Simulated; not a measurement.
# Rh8Sn4V4, r2SCAN: a self-consistent calculation at fixed positions

Program: an electronic-structure code (development build), plane waves with its own PAW datasets. The cell is disordered. It was generated, and needn't be a real material.

## Input

Lengths are in Å, energies in eV and positions fractional. Keys for the starting density, mixing and convergence are left out.

```yaml
crystal:
  lattice:
    - [6.860481, -0.298636, 0.772544]
    - [-0.708009, 6.223186, 1.282646]
    - [-0.102337, -0.280748, 5.954709]
  atoms:
    - { symbol: Rh, position: [0.6876, 0.771616, 0.533249] }
    - { symbol: Rh, position: [0.642329, 0.477404, 0.877051] }
    - { symbol: Rh, position: [0.634153, 0.278294, 0.482055] }
    - { symbol: Rh, position: [0.142198, 0.697568, 0.823637] }
    - { symbol: Sn, position: [0.69115, 0.040253, 0.182753] }
    - { symbol: Sn, position: [0.054424, 0.318915, 0.914189] }
    - { symbol: Sn, position: [0.184665, 0.640102, 0.274686] }
    - { symbol: Sn, position: [0.870345, 0.586143, 0.14651] }
    - { symbol: V, position: [0.335453, 0.175461, 0.279708] }
    - { symbol: V, position: [0.516516, 0.584897, 0.252457] }
    - { symbol: V, position: [0.812068, 0.061384, 0.762349] }
    - { symbol: V, position: [0.375573, 0.178023, 0.834434] }
    - { symbol: Rh, position: [0.484006, 0.812315, 0.87956] }
    - { symbol: Rh, position: [0.043404, 0.910311, 0.490903] }
    - { symbol: Rh, position: [0.923659, 0.505836, 0.580124] }
    - { symbol: Rh, position: [0.063901, 0.953692, 0.07327] }
kpoints:
  mp_grid: { grid: [3, 3, 3], shift: [0.0, 0.5, 0.5] }
magnetization:
  spin_polarized: false
scf:
  occupations: { method: cold, width: 0.0507 }
  lower_state_search: "off"
hamiltonian:
  pseudopotentials: { kind: paw }
  xc: r2scan
basis:
  ecutwfc: 500
```

## Result

- Free energy: -87134.4303 eV per cell, -5445.9019 eV per atom (its zero depends on the PAW datasets)
- Energy extrapolated to zero smearing: -87134.4301 eV per cell
- Valence electrons: 244
- k-points at the start of the run: 14
- Spin: not polarised

Electrons near each atom are the smooth valence density's integral over a sphere (radii in Å: Rh 1.40, Sn 1.40, V 1.40). The spheres may overlap, only waves up to 11 Å⁻¹ are summed, and the values aren't ionic charges.

| Atom | Electrons |
|---|---|
| Rh 1 | 16.72 |
| Rh 2 | 16.62 |
| Rh 3 | 16.62 |
| Rh 4 | 16.86 |
| Sn 5 | 12.63 |
| Sn 6 | 12.98 |
| Sn 7 | 13.05 |
| Sn 8 | 13.06 |
| V 9 | 12.08 |
| V 10 | 12.68 |
| V 11 | 12.42 |
| V 12 | 12.23 |
| Rh 13 | 16.59 |
| Rh 14 | 16.70 |
| Rh 15 | 16.97 |
| Rh 16 | 17.01 |

Long-wave Fourier components of the smooth valence density, as its integral over the cell times exp(-iG·r), in electrons:

| h k l | d, Å | Re | Im |
|---|---|---|---|
| 1 0 0 | 6.803 | 10.2 | 19.9 |
| 0 1 0 | 6.246 | -3.00 | 21.7 |
| 0 0 1 | 5.847 | 8.85 | 7.93 |
| 1 -1 0 | 4.981 | -2.67 | -26.9 |
| 1 0 1 | 4.721 | -9.84 | -18.0 |
| 0 1 1 | 4.688 | 5.12 | -3.39 |
| 1 1 0 | 4.297 | 7.49 | 4.26 |
| 1 0 -1 | 4.194 | 5.38 | -24.5 |
| 0 1 -1 | 3.945 | 1.36 | 0.81 |
| 1 -1 -1 | 3.887 | 7.93 | 25.6 |
| 1 1 1 | 3.834 | 15.0 | -21.0 |
| 1 -1 1 | 3.703 | -8.41 | -0.36 |
| 2 0 0 | 3.401 | 13.8 | -33.7 |
| 2 -1 0 | 3.191 | -24.6 | -8.30 |

This state isn't known to be the ground state.
